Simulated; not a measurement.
# F5Bi, PBEsol: a self-consistent calculation at fixed positions

Program: an electronic-structure code (development build), plane waves with its own PAW datasets. The cell is strained, with displaced atoms. It was generated, and needn't be a real material.

## Input

Lengths are in Å, energies in eV and positions fractional. Keys for the starting density, mixing and convergence are left out.

```yaml
crystal:
  lattice:
    - [0.010268, -0.015166, 4.189993]
    - [3.279657, -3.199118, 2.114787]
    - [3.330668, 3.260397, -2.098808]
  atoms:
    - { symbol: F, position: [0.1154, 0.150183, 0.383179] }
    - { symbol: F, position: [0.281014, 0.617055, 0.176284] }
    - { symbol: F, position: [0.884416, 0.823094, 0.618661] }
    - { symbol: F, position: [0.751407, 0.334368, 0.822108] }
    - { symbol: Bi, position: [0.018484, 0.966783, 0.990446] }
    - { symbol: F, position: [0.484533, 0.016604, 0.014514] }
kpoints:
  mp_grid: { grid: [5, 4, 4], shift: [0.0, 0.0, 0.0] }
magnetization:
  spin_polarized: false
scf:
  occupations: { method: fermi_dirac }
  lower_state_search: "off"
hamiltonian:
  pseudopotentials: { kind: paw }
  xc: pbesol
basis:
  ecutwfc: 420
```

## Result

- Free energy: -16239.8899 eV per cell, -2706.6483 eV per atom (its zero depends on the PAW datasets)
- Energy extrapolated to zero smearing: -16239.8899 eV per cell
- Valence electrons: 50
- k-points at the start of the run: 42
- Spin: not polarised

Electrons near each atom are the smooth valence density's integral over a sphere (radii in Å: F 0.96, Bi 1.40). The spheres may overlap, only waves up to 11 Å⁻¹ are summed, and the values aren't ionic charges.

| Atom | Electrons |
|---|---|
| F 1 | 6.65 |
| F 2 | 6.77 |
| F 3 | 6.73 |
| F 4 | 6.75 |
| Bi 5 | 13.95 |
| F 6 | 6.74 |

Long-wave Fourier components of the smooth valence density, as the integral over the cell of the density times exp(-iG·r), in electrons:

| h k l | d, Å | Re | Im |
|---|---|---|---|
| 0 0 1 | 4.658 | 13.1 | 0.12 |
| 0 1 0 | 4.571 | 15.3 | 0.79 |
| 1 1 0 | 3.547 | 10.7 | 1.16 |
| 1 0 -1 | 3.531 | 11.7 | -3.71 |
| 1 1 -1 | 3.524 | 10.9 | 0.58 |
| 1 0 0 | 3.501 | 10.7 | -1.49 |
| 0 1 1 | 3.305 | 7.45 | 1.00 |
| 0 1 -1 | 3.222 | 5.11 | -0.26 |
| 1 1 1 | 2.421 | 4.34 | 1.43 |
| 1 0 -2 | 2.418 | 3.58 | -3.70 |
| 1 2 0 | 2.403 | -16.4 | -0.99 |
| 1 1 -2 | 2.399 | -16.8 | -2.25 |
| 1 0 1 | 2.389 | -16.8 | 0.52 |
| 1 -1 -1 | 2.386 | -15.9 | -0.68 |

This state isn't known to be the ground state.
